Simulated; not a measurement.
# Tl4Pd2Sr2, r2SCAN: a self-consistent calculation at fixed positions

Program: an electronic-structure code (development build), plane waves with its own PAW datasets. The cell is strained, with displaced atoms. It was generated, and needn't be a real material.

## Input

Lengths are in Å, energies in eV and positions fractional. Keys for the starting density, mixing and convergence are left out.

```yaml
crystal:
  lattice:
    - [4.555031, -0.092217, 0.00282]
    - [2.390408, -5.453375, 0.079421]
    - [-0.00511, 0.115485, -8.171559]
  atoms:
    - { symbol: Tl, position: [0.101035, 0.722382, 0.433293] }
    - { symbol: Tl, position: [0.820245, 0.333135, 0.943973] }
    - { symbol: Tl, position: [0.865624, 0.280533, 0.561596] }
    - { symbol: Tl, position: [0.160309, 0.692227, 0.056463] }
    - { symbol: Pd, position: [0.337897, 0.402656, 0.75228] }
    - { symbol: Pd, position: [0.697764, 0.589509, 0.267346] }
    - { symbol: Sr, position: [0.431586, 0.138669, 0.251785] }
    - { symbol: Sr, position: [0.614088, 0.82985, 0.780925] }
kpoints:
  mp_grid: { grid: [4, 4, 3], shift: [0.5, 0.5, 0.5] }
magnetization:
  spin_polarized: false
scf:
  occupations: { method: fermi_dirac }
  lower_state_search: "off"
hamiltonian:
  pseudopotentials: { kind: paw }
  xc: r2scan
basis:
  ecutwfc: 500
```

## Result

- Free energy: -66919.2625 eV per cell, -8364.9078 eV per atom (its zero depends on the PAW datasets)
- Energy extrapolated to zero smearing: -66919.2118 eV per cell
- Valence electrons: 108
- k-points at the start of the run: 24
- Spin: not polarised

Electrons near each atom are the smooth valence density's integral over a sphere (radii in Å: Tl 1.40, Pd 1.40, Sr 1.40). The spheres may overlap, only waves up to 11 Å⁻¹ are summed, and the values aren't ionic charges.

| Atom | Electrons |
|---|---|
| Tl 1 | 11.40 |
| Tl 2 | 11.45 |
| Tl 3 | 11.38 |
| Tl 4 | 11.43 |
| Pd 5 | 17.38 |
| Pd 6 | 17.36 |
| Sr 7 | 8.04 |
| Sr 8 | 8.06 |

Long-wave Fourier components of the smooth valence density, as its integral over the cell times exp(-iG·r), in electrons:

| h k l | d, Å | Re | Im |
|---|---|---|---|
| 0 0 1 | 8.169 | 0.41 | -0.44 |
| 0 1 0 | 5.402 | -30.5 | 0.95 |
| 0 1 -1 | 4.566 | -21.7 | 2.25 |
| 0 1 1 | 4.448 | 16.1 | -0.39 |
| 1 1 0 | 4.258 | 4.70 | 1.63 |
| 1 0 0 | 4.135 | -0.23 | 4.82 |
| 0 0 2 | 4.085 | -13.6 | 6.34 |
| 1 1 -1 | 3.794 | 12.4 | -2.22 |
| 1 1 1 | 3.758 | -11.4 | 2.90 |
| 1 0 1 | 3.705 | 4.51 | -4.36 |
| 1 0 -1 | 3.673 | -12.7 | 1.17 |
| 0 1 -2 | 3.304 | 13.1 | 2.75 |
| 0 1 2 | 3.214 | 3.57 | -1.75 |
| 1 1 -2 | 2.965 | 21.0 | 2.14 |

This state isn't known to be the ground state.
